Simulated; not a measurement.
# PdDy, a composed functional: a self-consistent calculation at fixed positions

Program: an electronic-structure code (development build), plane waves with its own PAW datasets. The cell is a known structure type with other elements put in, at an estimated volume. It was generated, and needn't be a real material.

## Input

Lengths are in Å, energies in eV and positions fractional. Keys for the starting density, mixing and convergence are left out.

```yaml
crystal:
  lattice:
    - [0.0, 2.608983, 2.608983]
    - [2.608983, 0.0, 2.608983]
    - [2.608983, 2.608983, 0.0]
  atoms:
    - { symbol: Pd, position: [0.5, 0.5, 0.5] }
    - { symbol: Dy, position: [0.0, 0.0, 0.0] }
kpoints:
  mp_grid: { grid: [6, 6, 6], shift: [0.0, 0.0, 0.0] }
magnetization:
  spin_polarized: false
scf:
  occupations: { method: gaussian, width: 0.1388 }
  lower_state_search: "off"
hamiltonian:
  pseudopotentials: { kind: paw }
  xc:
    exchange: { pbe: { weight: 1.0, kappa: 0.624, mu: 0.132 } }
    correlation: pbesol
basis:
  ecutwfc: 420
```

## Result

- Free energy: -17413.7357 eV per cell, -8706.8679 eV per atom (its zero depends on the PAW datasets)
- Energy extrapolated to zero smearing: -17413.5770 eV per cell
- Valence electrons: 38
- k-points at the start of the run: 16
- Spin: not polarised

Electrons near each atom are the smooth valence density's integral over a sphere (radii in Å: Pd 1.40, Dy 1.40). The spheres may overlap, only waves up to 11 Å⁻¹ are summed, and the values aren't ionic charges.

| Atom | Electrons |
|---|---|
| Pd 1 | 17.71 |
| Dy 2 | 18.45 |

Long-wave Fourier components of the smooth valence density, as the integral over the cell of the density times exp(-iG·r), in electrons:

| h k l | d, Å | Re | Im |
|---|---|---|---|
| 1 1 1 | 3.013 | 1.04 | 0.00 |
| 0 0 1 | 3.013 | 1.04 | 0.00 |
| 0 1 0 | 3.013 | 1.04 | 0.00 |
| 1 0 0 | 3.013 | 1.04 | 0.00 |
| 0 1 1 | 2.609 | 21.6 | 0.00 |
| 1 0 1 | 2.609 | 21.6 | 0.00 |
| 1 1 0 | 2.609 | 21.6 | 0.00 |
| 1 2 1 | 1.845 | 14.2 | 0.00 |
| 2 1 1 | 1.845 | 14.2 | 0.00 |
| 0 1 -1 | 1.845 | 14.2 | 0.00 |
| 1 0 -1 | 1.845 | 14.2 | 0.00 |
| 1 1 2 | 1.845 | 14.2 | 0.00 |
| 1 -1 0 | 1.845 | 14.2 | 0.00 |
| 0 1 2 | 1.573 | 1.30 | 0.00 |

This state isn't known to be the ground state. Spin polarisation was switched off, and a magnetic state may lie much lower.
